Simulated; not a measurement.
# AuDy2Si4Al6, PBE: a self-consistent calculation at fixed positions

Program: an electronic-structure code (development build), plane waves with its own PAW datasets. The cell matches entry 4312600 of the Crystallography Open Database, at 1.036 times its volume per atom.

## Input

Lengths are in Å, energies in eV and positions fractional. Keys for the starting density, mixing and convergence are left out.

```yaml
crystal:
  lattice:
    - [4.240235, 0.0, 0.0]
    - [-2.120117, 3.672158, 0.0]
    - [-2.120117, 1.224053, 16.963237]
  atoms:
    - { symbol: Au, position: [0.0, 0.0, 0.0] }
    - { symbol: Dy, position: [0.43427, 0.56573, 0.30291] }
    - { symbol: Dy, position: [0.56573, 0.43427, 0.69709] }
    - { symbol: Si, position: [0.135, 0.865, 0.405] }
    - { symbol: Si, position: [0.865, 0.135, 0.595] }
    - { symbol: Si, position: [0.73423, 0.26577, 0.20259] }
    - { symbol: Si, position: [0.26577, 0.73423, 0.79741] }
    - { symbol: Al, position: [0.68283, 0.31717, 0.04839] }
    - { symbol: Al, position: [0.31717, 0.68283, 0.95161] }
    - { symbol: Al, position: [0.0517, 0.9483, 0.1551] }
    - { symbol: Al, position: [0.9483, 0.0517, 0.8449] }
    - { symbol: Al, position: [0.81459, 0.18541, 0.44367] }
    - { symbol: Al, position: [0.18541, 0.81459, 0.55633] }
kpoints:
  mp_grid: { grid: [5, 5, 1], shift: [0.5, 0.5, 0.0] }
magnetization:
  spin_polarized: false
scf:
  occupations: { method: fermi_dirac }
  lower_state_search: "off"
hamiltonian:
  pseudopotentials: { kind: paw }
  xc: pbe
basis:
  ecutwfc: 420
```

## Result

- Free energy: -40126.4738 eV per cell, -3086.6518 eV per atom (its zero depends on the PAW datasets)
- Energy extrapolated to zero smearing: -40125.6531 eV per cell
- Valence electrons: 93
- k-points at the start of the run: 9
- Spin: not polarised

Electrons near each atom are the smooth valence density's integral over a sphere (radii in Å: Au 1.40, Dy 1.40, Si 1.40, Al 1.40). The spheres may overlap, only waves up to 11 Å⁻¹ are summed, and the values aren't ionic charges.

| Atom | Electrons |
|---|---|
| Au 1 | 18.23 |
| Dy 2 | 17.91 |
| Dy 3 | 17.91 |
| Si 4 | 3.46 |
| Si 5 | 3.46 |
| Si 6 | 3.41 |
| Si 7 | 3.41 |
| Al 8 | 2.21 |
| Al 9 | 2.21 |
| Al 10 | 2.07 |
| Al 11 | 2.07 |
| Al 12 | 2.12 |
| Al 13 | 2.12 |

Long-wave Fourier components of the smooth valence density, as its integral over the cell times exp(-iG·r), in electrons:

| h k l | d, Å | Re | Im |
|---|---|---|---|
| 0 0 1 | 16.963 | 5.05 | 0.00 |
| 0 0 2 | 8.482 | -8.72 | 0.00 |
| 0 0 3 | 5.654 | 38.8 | 0.00 |
| 0 0 4 | 4.241 | 20.0 | 0.00 |
| 0 1 0 | 3.663 | -8.92 | 0.00 |
| 1 0 0 | 3.663 | -8.92 | 0.00 |
| 1 -1 -1 | 3.663 | -8.89 | 0.00 |
| 0 1 1 | 3.635 | 28.0 | 0.00 |
| 1 0 -1 | 3.635 | 28.0 | 0.00 |
| 1 -1 0 | 3.635 | 27.9 | 0.00 |
| 0 1 -1 | 3.528 | 11.0 | 0.00 |
| 1 0 1 | 3.528 | 11.0 | 0.00 |
| 1 -1 -2 | 3.528 | 11.0 | 0.00 |
| 0 1 2 | 3.454 | 23.2 | 0.00 |

This state isn't known to be the ground state.
